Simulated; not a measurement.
# YGe2Cd2, a composed functional: a self-consistent calculation at fixed positions

Program: an electronic-structure code (development build), plane waves with its own PAW datasets. The cell is a known structure type with other elements put in, at an estimated volume. It was generated, and needn't be a real material.

## Input

Lengths are in Å, energies in eV and positions fractional. Keys for the starting density, mixing and convergence are left out.

```yaml
crystal:
  lattice:
    - [0.0, 4.482554, 0.0]
    - [4.482554, 0.0, 0.0]
    - [2.241277, 2.241277, -5.716239]
  atoms:
    - { symbol: "Y", position: [0.0, 0.0, 0.0] }
    - { symbol: Ge, position: [0.391, 0.391, 0.218] }
    - { symbol: Ge, position: [0.609, 0.609, 0.782] }
    - { symbol: Cd, position: [0.75, 0.25, 0.5] }
    - { symbol: Cd, position: [0.25, 0.75, 0.5] }
kpoints:
  mp_grid: { grid: [4, 4, 3], shift: [0.0, 0.0, 0.5] }
magnetization:
  spin_polarized: false
scf:
  occupations: { method: fermi_dirac, width: 0.0199 }
  lower_state_search: "off"
hamiltonian:
  pseudopotentials: { kind: paw }
  xc: { exchange: { rpbe: 0.84, b88: 0.16 }, correlation: lyp }
basis:
  ecutwfc: 420
```

## Result

- Free energy: -28980.7083 eV per cell, -5796.1417 eV per atom (its zero depends on the PAW datasets)
- Energy extrapolated to zero smearing: -28980.7064 eV per cell
- Valence electrons: 79
- k-points at the start of the run: 17
- Spin: not polarised

Electrons near each atom are the smooth valence density's integral over a sphere (radii in Å: Y 1.40, Ge 1.40, Cd 1.40). The spheres may overlap, only waves up to 11 Å⁻¹ are summed, and the values aren't ionic charges.

| Atom | Electrons |
|---|---|
| Y 1 | 8.68 |
| Ge 2 | 13.01 |
| Ge 3 | 13.01 |
| Cd 4 | 18.83 |
| Cd 5 | 18.83 |

Long-wave Fourier components of the smooth valence density, as its integral over the cell times exp(-iG·r), in electrons:

| h k l | d, Å | Re | Im |
|---|---|---|---|
| 0 0 1 | 5.716 | -21.8 | 0.00 |
| 0 1 0 | 4.173 | -10.6 | 0.00 |
| 0 1 1 | 4.173 | -10.5 | 0.00 |
| 1 0 0 | 4.173 | -10.6 | 0.00 |
| 1 0 1 | 4.173 | -10.5 | 0.00 |
| 1 1 1 | 3.170 | -2.48 | 0.00 |
| 1 -1 0 | 3.170 | -2.43 | 0.00 |
| 0 1 2 | 2.903 | 13.9 | 0.00 |
| 0 1 -1 | 2.903 | 13.8 | 0.00 |
| 1 0 2 | 2.903 | 13.9 | 0.00 |
| 1 0 -1 | 2.903 | 13.8 | 0.00 |
| 0 0 2 | 2.858 | 13.5 | 0.00 |
| 1 1 0 | 2.772 | 33.8 | 0.00 |
| 1 1 2 | 2.772 | 33.8 | 0.00 |

This state isn't known to be the ground state.
